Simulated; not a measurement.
# GdBi2O4I, PBE: a self-consistent calculation at fixed positions

Program: an electronic-structure code (development build), plane waves with its own PAW datasets. The cell is strained, with displaced atoms. It was generated, and needn't be a real material.

## Input

Lengths are in Å, energies in eV and positions fractional. Keys for the starting density, mixing and convergence are left out.

```yaml
crystal:
  lattice:
    - [3.991909, 0.00119, -0.002624]
    - [0.00119, 3.991708, -0.000936]
    - [-0.006402, -0.002285, 9.731893]
  atoms:
    - { symbol: Gd, position: [0.982693, 0.996294, 0.010472] }
    - { symbol: Bi, position: [0.517293, 0.515279, 0.738056] }
    - { symbol: Bi, position: [0.496262, 0.500091, 0.258861] }
    - { symbol: O, position: [0.498814, 0.989086, 0.859033] }
    - { symbol: O, position: [0.989599, 0.500144, 0.866155] }
    - { symbol: O, position: [0.493284, 0.979608, 0.131675] }
    - { symbol: O, position: [0.012829, 0.491316, 0.146166] }
    - { symbol: I, position: [0.029264, 0.011264, 0.494394] }
kpoints:
  mp_grid: { grid: [5, 5, 2], shift: [0.5, 0.5, 0.5] }
magnetization:
  spin_polarized: false
scf:
  occupations: { method: fermi_dirac }
  lower_state_search: "off"
hamiltonian:
  pseudopotentials: { kind: paw }
  xc: pbe
basis:
  ecutwfc: 420
```

## Result

- Free energy: -43905.0939 eV per cell, -5488.1367 eV per atom (its zero depends on the PAW datasets)
- Energy extrapolated to zero smearing: -43904.7368 eV per cell
- Valence electrons: 89
- k-points at the start of the run: 25
- Spin: not polarised

Electrons near each atom are the smooth valence density's integral over a sphere (radii in Å: Gd 1.40, Bi 1.40, O 0.95, I 1.40). The spheres may overlap, only waves up to 11 Å⁻¹ are summed, and the values aren't ionic charges.

| Atom | Electrons |
|---|---|
| Gd 1 | 15.86 |
| Bi 2 | 12.62 |
| Bi 3 | 12.64 |
| O 4 | 5.61 |
| O 5 | 5.61 |
| O 6 | 5.65 |
| O 7 | 5.66 |
| I 8 | 15.11 |

Long-wave Fourier components of the smooth valence density, as its integral over the cell times exp(-iG·r), in electrons:

| h k l | d, Å | Re | Im |
|---|---|---|---|
| 0 0 1 | 9.732 | 14.1 | -1.73 |
| 0 0 2 | 4.866 | 1.85 | -1.20 |
| 1 0 0 | 3.992 | 5.16 | -0.38 |
| 0 1 0 | 3.992 | 5.37 | 1.10 |
| 1 0 -1 | 3.695 | 3.56 | 4.84 |
| 0 1 -1 | 3.694 | 2.82 | 2.27 |
| 0 1 1 | 3.692 | 0.99 | 0.86 |
| 1 0 1 | 3.692 | -0.24 | 1.64 |
| 0 0 3 | 3.244 | -12.6 | -2.98 |
| 1 0 -2 | 3.088 | 36.7 | -1.16 |
| 0 1 -2 | 3.087 | 37.1 | -0.70 |
| 0 1 2 | 3.085 | 37.6 | -1.82 |
| 1 0 2 | 3.084 | 35.9 | -1.48 |
| 1 1 0 | 2.824 | 16.4 | -3.65 |

This state isn't known to be the ground state.
